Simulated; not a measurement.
# SnCs2Cl6, r2SCAN: a self-consistent calculation at fixed positions

Program: an electronic-structure code (development build), plane waves with its own PAW datasets. The cell is disordered. It was generated, and needn't be a real material.

## Input

Lengths are in Å, energies in eV and positions fractional. Keys for the starting density, mixing and convergence are left out.

```yaml
crystal:
  lattice:
    - [6.240287, -0.392538, 1.184935]
    - [0.373672, 6.228957, -1.679968]
    - [-0.533678, 4.555511, 6.223206]
  atoms:
    - { symbol: Sn, position: [0.485133, 0.99661, 0.675433] }
    - { symbol: Cs, position: [0.575012, 0.814139, 0.267917] }
    - { symbol: Cs, position: [0.051275, 0.329734, 0.281662] }
    - { symbol: Cl, position: [0.78918, 0.682681, 0.805438] }
    - { symbol: Cl, position: [0.051886, 0.01831, 0.758113] }
    - { symbol: Cl, position: [0.060548, 0.748273, 0.476092] }
    - { symbol: Cl, position: [0.564447, 0.39407, 0.077778] }
    - { symbol: Cl, position: [0.198286, 0.412358, 0.731353] }
    - { symbol: Cl, position: [0.823213, 0.261254, 0.880333] }
kpoints:
  mp_grid: { grid: [3, 3, 3], shift: [0.5, 0.5, 0.0] }
magnetization:
  spin_polarized: false
scf:
  occupations: { method: methfessel_paxton, width: 0.0908 }
  lower_state_search: "off"
hamiltonian:
  pseudopotentials: { kind: paw }
  xc: r2scan
basis:
  ecutwfc: 500
```

## Result

- Free energy: -23916.4609 eV per cell, -2657.3845 eV per atom (its zero depends on the PAW datasets)
- Energy extrapolated to zero smearing: -23916.4599 eV per cell
- Valence electrons: 74
- k-points at the start of the run: 14
- Spin: not polarised

Electrons near each atom are the smooth valence density's integral over a sphere (radii in Å: Sn 1.40, Cs 1.40, Cl 1.28). The spheres may overlap, only waves up to 11 Å⁻¹ are summed, and the values aren't ionic charges.

| Atom | Electrons |
|---|---|
| Sn 1 | 11.84 |
| Cs 2 | 6.68 |
| Cs 3 | 6.68 |
| Cl 4 | 6.11 |
| Cl 5 | 6.11 |
| Cl 6 | 6.20 |
| Cl 7 | 6.20 |
| Cl 8 | 6.13 |
| Cl 9 | 6.17 |

Long-wave Fourier components of the smooth valence density, as the integral over the cell of the density times exp(-iG·r), in electrons:

| h k l | d, Å | Re | Im |
|---|---|---|---|
| 0 0 1 | 7.211 | -2.15 | 15.5 |
| 1 0 0 | 6.341 | 0.44 | 3.49 |
| 0 1 0 | 6.026 | 4.24 | -1.55 |
| 0 1 1 | 5.745 | -7.14 | 0.26 |
| 1 0 1 | 4.932 | -1.97 | 11.8 |
| 1 0 -1 | 4.608 | -3.80 | 8.75 |
| 1 -1 0 | 4.535 | -4.86 | 2.96 |
| 1 -1 -1 | 4.288 | 1.55 | 2.10 |
| 1 1 1 | 4.228 | 7.65 | -9.71 |
| 1 1 0 | 4.219 | -10.6 | -3.75 |
| 0 1 -1 | 3.977 | -9.29 | -18.4 |
| 0 1 2 | 3.739 | -8.29 | -3.42 |
| 0 0 2 | 3.606 | -18.0 | -0.79 |
| 1 -1 1 | 3.506 | 9.98 | -3.23 |

This state isn't known to be the ground state.
